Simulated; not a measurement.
# Ir3PrH2, r2SCAN: a self-consistent calculation at fixed positions

Program: an electronic-structure code (development build), plane waves with its own PAW datasets. The cell is a known structure type with other elements put in, at an estimated volume. It was generated, and needn't be a real material.

## Input

Lengths are in Å, energies in eV and positions fractional. Keys for the starting density, mixing and convergence are left out.

```yaml
crystal:
  lattice:
    - [2.752753, 4.767906, 0.0]
    - [-2.752753, 4.767906, 0.0]
    - [0.0, 0.0, 3.100288]
  atoms:
    - { symbol: Ir, position: [0.5, 0.5, 0.5] }
    - { symbol: Ir, position: [0.5, 0.0, 0.5] }
    - { symbol: Ir, position: [0.0, 0.5, 0.5] }
    - { symbol: Pr, position: [0.0, 0.0, 0.0] }
    - { symbol: H, position: [0.3333, 0.3334, 0.0] }
    - { symbol: H, position: [0.6666, 0.6667, 0.0] }
kpoints:
  mp_grid: { grid: [4, 4, 6], shift: [0.0, 0.0, 0.5] }
magnetization:
  spin_polarized: false
scf:
  occupations: { method: gaussian, width: 0.0672 }
  lower_state_search: standard
hamiltonian:
  pseudopotentials: { kind: paw }
  xc: r2scan
basis:
  ecutwfc: 500
```

## Result

- Free energy: -42825.0890 eV per cell, -7137.5148 eV per atom (its zero depends on the PAW datasets)
- Energy extrapolated to zero smearing: -42825.0697 eV per cell
- Valence electrons: 66
- k-points at the start of the run: 21
- Spin: not polarised

Electrons near each atom are the smooth valence density's integral over a sphere (radii in Å: Ir 1.40, Pr 1.40, H 0.66). The spheres may overlap, only waves up to 11 Å⁻¹ are summed, and the values aren't ionic charges.

| Atom | Electrons |
|---|---|
| Ir 1 | 15.94 |
| Ir 2 | 15.94 |
| Ir 3 | 15.94 |
| Pr 4 | 10.49 |
| H 5 | 0.53 |
| H 6 | 0.53 |

Long-wave Fourier components of the smooth valence density, as its integral over the cell times exp(-iG·r), in electrons:

| h k l | d, Å | Re | Im |
|---|---|---|---|
| 0 1 0 | 4.768 | -5.47 | 0.00 |
| 1 0 0 | 4.768 | -5.47 | 0.00 |
| 1 1 0 | 4.768 | -5.47 | 0.00 |
| 0 0 1 | 3.100 | -23.9 | 0.00 |
| 1 -1 0 | 2.753 | -3.26 | 0.00 |
| 2 1 0 | 2.753 | -3.26 | 0.00 |
| 1 2 0 | 2.753 | -3.26 | 0.00 |
| 0 1 1 | 2.599 | 12.3 | 0.00 |
| 0 1 -1 | 2.599 | 12.3 | 0.00 |
| 1 0 1 | 2.599 | 12.3 | 0.00 |
| 1 0 -1 | 2.599 | 12.3 | 0.00 |
| 1 1 1 | 2.599 | 12.3 | 0.00 |
| 1 1 -1 | 2.599 | 12.3 | 0.00 |
| 0 2 0 | 2.384 | 25.8 | 0.00 |

This state isn't known to be the ground state.
